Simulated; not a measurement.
# Hf, r2SCAN0: a self-consistent calculation at fixed positions

Program: an electronic-structure code (development build), plane waves with its own PAW datasets. The system is an isolated atom, molecule or cluster in a periodic box.

## Input

Lengths are in Å, energies in eV and positions fractional. Keys for the starting density, mixing and convergence are left out.

```yaml
crystal:
  lattice:
    - [7.437265, 0.0, 0.0]
    - [0.0, 7.437265, 0.0]
    - [0.0, 0.0, 7.437265]
  atoms:
    - { symbol: Hf, position: [0.5, 0.5, 0.5], spin: 2.0 }
kpoints:
  mp_grid: { grid: [1, 1, 1], shift: [0, 0, 0] }
magnetization:
  spin_polarized: true
scf:
  occupations: { method: methfessel_paxton, width: 0.0598 }
hamiltonian:
  pseudopotentials: { kind: paw }
  xc: r2scan0
basis:
  ecutwfc: 500
```

## Result

- Free energy: -15722.9604 eV per cell, -15722.9604 eV per atom (its zero depends on the PAW datasets)
- Valence electrons: 26
- k-points at the start of the run: 1
- Spin: collinear
- Total spin moment of the cell: about 2.0 μB

Electrons near each atom are the smooth valence density's integral over a sphere (radii in Å: Hf 1.40). The spheres may overlap, only waves up to 11 Å⁻¹ are summed, and the values aren't ionic charges. The spin moments are the program's own, from other spheres that don't overlap.

| Atom | Electrons | Spin moment, μB |
|---|---|---|
| Hf 1 | 23.67 | 2.01 |

Long-wave Fourier components of the smooth valence density, as its integral over the cell times exp(-iG·r), in electrons:

| h k l | d, Å | Re | Im |
|---|---|---|---|
| 0 0 1 | 7.437 | -23.8 | 0.00 |
| 0 1 0 | 7.437 | -23.8 | 0.00 |
| 1 0 0 | 7.437 | -23.8 | 0.00 |
| 0 1 1 | 5.259 | 22.1 | 0.00 |
| 0 1 -1 | 5.259 | 22.1 | 0.00 |
| 1 0 1 | 5.259 | 22.1 | 0.00 |
| 1 0 -1 | 5.259 | 22.1 | 0.00 |
| 1 1 0 | 5.259 | 22.1 | 0.00 |
| 1 -1 0 | 5.259 | 22.1 | 0.00 |
| 1 1 1 | 4.294 | -20.7 | 0.00 |
| 1 1 -1 | 4.294 | -20.7 | 0.00 |
| 1 -1 1 | 4.294 | -20.7 | 0.00 |
| 1 -1 -1 | 4.294 | -20.7 | 0.00 |
| 0 0 2 | 3.719 | 19.7 | 0.00 |

This state isn't known to be the ground state.
